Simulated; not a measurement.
# La2Os4, r2SCAN: a self-consistent calculation at fixed positions

Program: an electronic-structure code (development build), plane waves with its own PAW datasets. The cell is a slab in vacuum. It was generated, and needn't be a real material.

## Input

Lengths are in Å, energies in eV and positions fractional. Keys for the starting density, mixing and convergence are left out.

```yaml
crystal:
  lattice:
    - [5.430666, 0.0, 0.0]
    - [-0.087137, 7.7765, 0.0]
    - [0.0, 0.0, 14.370404]
  atoms:
    - { symbol: La, position: [0.019654, 0.128403, 0.047354] }
    - { symbol: La, position: [0.568211, 0.372388, 0.051207] }
    - { symbol: Os, position: [0.433613, 0.79618, 0.039063] }
    - { symbol: Os, position: [0.862122, 0.773439, 0.049345] }
    - { symbol: Os, position: [0.648971, 0.006147, 0.15306] }
    - { symbol: Os, position: [0.061181, 0.481503, 0.124575] }
kpoints:
  mp_grid: { grid: [4, 3, 1], shift: [0.0, 0.0, 0.0] }
magnetization:
  spin_polarized: false
scf:
  occupations: { method: fermi_dirac, width: 0.0144 }
  lower_state_search: "off"
hamiltonian:
  pseudopotentials: { kind: paw }
  xc: r2scan
basis:
  ecutwfc: 500
```

## Result

- Free energy: -58106.1789 eV per cell, -9684.3631 eV per atom (its zero depends on the PAW datasets)
- Energy extrapolated to zero smearing: -58106.1756 eV per cell
- Valence electrons: 86
- k-points at the start of the run: 7
- Spin: not polarised

Electrons near each atom are the smooth valence density's integral over a sphere (radii in Å: La 1.40, Os 1.40). The spheres may overlap, only waves up to 11 Å⁻¹ are summed, and the values aren't ionic charges.

| Atom | Electrons |
|---|---|
| La 1 | 8.44 |
| La 2 | 8.26 |
| Os 3 | 14.66 |
| Os 4 | 14.76 |
| Os 5 | 14.71 |
| Os 6 | 14.57 |

Long-wave Fourier components of the smooth valence density, as its integral over the cell times exp(-iG·r), in electrons:

| h k l | d, Å | Re | Im |
|---|---|---|---|
| 0 0 1 | 14.370 | 69.7 | -38.8 |
| 0 1 0 | 7.777 | 6.38 | 13.3 |
| 0 0 2 | 7.185 | 34.1 | -53.7 |
| 0 1 1 | 6.839 | 6.11 | 10.3 |
| 0 1 -1 | 6.839 | 2.13 | 16.5 |
| 1 0 0 | 5.430 | 1.75 | 12.7 |
| 0 1 2 | 5.277 | 5.22 | 11.0 |
| 0 1 -2 | 5.277 | -4.31 | 14.9 |
| 1 0 1 | 5.080 | 9.00 | 6.99 |
| 1 0 -1 | 5.080 | -6.17 | 10.9 |
| 0 0 3 | 4.790 | 4.19 | -42.8 |
| 1 -1 0 | 4.476 | -8.67 | 16.4 |
| 1 1 0 | 4.429 | -15.2 | 7.41 |
| 1 0 2 | 4.332 | 8.81 | -2.53 |

This state isn't known to be the ground state.
